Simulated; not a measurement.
# B4Te2, r2SCAN: a self-consistent calculation at fixed positions

Program: an electronic-structure code (development build), plane waves with its own PAW datasets. The cell is a known structure type with other elements put in, then strained and with its atoms displaced. It was generated, and needn't be a real material.

## Input

Lengths are in Å, energies in eV and positions fractional. Keys for the starting density, mixing and convergence are left out.

```yaml
crystal:
  lattice:
    - [3.680277, -0.049558, -0.035352]
    - [1.938458, -7.269714, -0.214221]
    - [0.035054, -0.098232, -3.612744]
  atoms:
    - { symbol: B, position: [0.425144, 0.129171, 0.689131] }
    - { symbol: B, position: [0.577554, 0.875648, 0.30266] }
    - { symbol: Te, position: [0.980114, 0.773367, 0.760389] }
    - { symbol: Te, position: [0.884018, 0.210804, 0.289028] }
    - { symbol: B, position: [0.849304, 0.46161, 0.726347] }
    - { symbol: B, position: [0.295561, 0.495667, 0.232026] }
kpoints:
  mp_grid: { grid: [5, 3, 5], shift: [0.0, 0.0, 0.5] }
magnetization:
  spin_polarized: false
scf:
  occupations: { method: methfessel_paxton, width: 0.0107 }
  lower_state_search: "off"
hamiltonian:
  pseudopotentials: { kind: paw }
  xc: r2scan
basis:
  ecutwfc: 500
```

## Result

- Free energy: -14603.4241 eV per cell, -2433.9040 eV per atom (its zero depends on the PAW datasets)
- Energy extrapolated to zero smearing: -14603.4241 eV per cell
- Valence electrons: 44
- k-points at the start of the run: 38
- Spin: not polarised

Electrons near each atom are the smooth valence density's integral over a sphere (radii in Å: B 1.15, Te 1.40). The spheres may overlap, only waves up to 11 Å⁻¹ are summed, and the values aren't ionic charges.

| Atom | Electrons |
|---|---|
| B 1 | 2.36 |
| B 2 | 2.42 |
| Te 3 | 14.11 |
| Te 4 | 14.07 |
| B 5 | 2.24 |
| B 6 | 2.17 |

Long-wave Fourier components of the smooth valence density, as its integral over the cell times exp(-iG·r), in electrons:

| h k l | d, Å | Re | Im |
|---|---|---|---|
| 0 1 0 | 7.235 | 4.10 | -0.45 |
| 0 2 0 | 3.618 | -16.7 | -1.12 |
| 0 0 1 | 3.608 | -3.11 | 0.30 |
| 1 1 0 | 3.588 | 5.75 | 4.79 |
| 1 0 0 | 3.543 | 15.9 | 8.15 |
| 0 1 1 | 3.301 | -18.2 | 2.18 |
| 0 1 -1 | 3.162 | 15.5 | 3.91 |
| 1 2 0 | 2.963 | -13.4 | -7.07 |
| 1 -1 0 | 2.889 | -3.01 | -0.41 |
| 0 2 1 | 2.627 | -3.48 | 0.05 |
| 1 1 1 | 2.585 | -12.2 | -5.01 |
| 1 0 1 | 2.534 | 2.94 | 1.43 |
| 1 0 -1 | 2.523 | -3.87 | -4.23 |
| 1 1 -1 | 2.506 | 10.1 | 8.31 |

This state isn't known to be the ground state.
